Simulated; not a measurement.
# Cr2Ni2O6, LDA +U: a self-consistent calculation at fixed positions

Program: an electronic-structure code (development build), plane waves with its own PAW datasets. The cell is a known structure type with other elements put in, then strained and with its atoms displaced. It was generated, and needn't be a real material.

## Input

Lengths are in Å, energies in eV and positions fractional. Keys for the starting density, mixing and convergence are left out.

```yaml
crystal:
  lattice:
    - [2.563034, 4.562683, -0.030343]
    - [-2.585279, 4.575526, 0.097501]
    - [-2.695057, 1.564996, 4.825764]
  atoms:
    - { symbol: Cr, position: [0.36058, 0.308153, 0.062773] }
    - { symbol: Cr, position: [0.632757, 0.715408, 0.889266] }
    - { symbol: Ni, position: [0.15514, 0.705394, 0.435364] }
    - { symbol: Ni, position: [0.854264, 0.310685, 0.572559] }
    - { symbol: O, position: [0.518345, 0.201682, 0.728326] }
    - { symbol: O, position: [0.240242, 0.804159, 0.733987] }
    - { symbol: O, position: [0.942698, 0.532021, 0.703605] }
    - { symbol: O, position: [0.478678, 0.769974, 0.252288] }
    - { symbol: O, position: [0.746607, 0.19849, 0.273384] }
    - { symbol: O, position: [0.063008, 0.453809, 0.261272] }
kpoints:
  mp_grid: { grid: [4, 5, 4], shift: [0.0, 0.0, 0.5] }
magnetization:
  spin_polarized: true
scf:
  occupations: { method: fermi_dirac }
hamiltonian:
  pseudopotentials: { kind: paw }
  xc: lda
  hubbard:
    projectors: all-electron-ortho-atomic
    sites:
      - { species: Cr, l: d, u_eff: 5.7 }
      - { species: Ni, l: d, u_eff: 1.89 }
    double_counting: amf
basis:
  ecutwfc: 420
```

## Result

- Free energy: -21523.4579 eV per cell, -2152.3458 eV per atom (its zero depends on the PAW datasets)
- Energy extrapolated to zero smearing: -21523.4181 eV per cell
- Valence electrons: 100
- k-points at the start of the run: 40
- Spin: collinear
- Total spin moment of the cell: about 0.0 μB

Electrons near each atom are the smooth valence density's integral over a sphere (radii in Å: Cr 1.40, Ni 1.38, O 0.95). The spheres may overlap, only waves up to 11 Å⁻¹ are summed, and the values aren't ionic charges. The spin moments are the program's own, from other spheres that don't overlap.

| Atom | Electrons | Spin moment, μB |
|---|---|---|
| Cr 1 | 13.35 | -0.61 |
| Cr 2 | 13.39 | -0.60 |
| Ni 3 | 17.63 | 0.66 |
| Ni 4 | 17.77 | 0.83 |
| O 5 | 5.57 | 0.02 |
| O 6 | 5.62 | 0.00 |
| O 7 | 5.60 | -0.01 |
| O 8 | 5.51 | -0.08 |
| O 9 | 5.54 | -0.05 |
| O 10 | 5.53 | 0.06 |

Long-wave Fourier components of the smooth valence density, as the integral over the cell of the density times exp(-iG·r), in electrons:

| h k l | d, Å | Re | Im |
|---|---|---|---|
| 0 0 1 | 4.746 | -13.2 | 3.37 |
| 0 1 1 | 4.346 | 3.68 | -1.10 |
| 1 1 0 | 4.332 | 4.40 | -0.78 |
| 1 0 0 | 4.225 | 2.97 | -1.11 |
| 1 1 1 | 3.871 | -10.6 | -0.57 |
| 1 0 -1 | 3.851 | -15.2 | -0.47 |
| 0 1 0 | 3.715 | -19.6 | 0.63 |
| 0 1 2 | 2.860 | -36.8 | 0.16 |
| 1 1 -1 | 2.788 | -32.5 | 4.50 |
| 1 0 1 | 2.738 | -35.1 | -1.93 |
| 1 2 1 | 2.626 | 30.3 | -4.27 |
| 2 1 0 | 2.616 | 31.9 | -3.57 |
| 1 -1 -1 | 2.572 | 28.7 | 1.71 |
| 1 0 -2 | 2.442 | 1.48 | -0.60 |

This state isn't known to be the ground state.
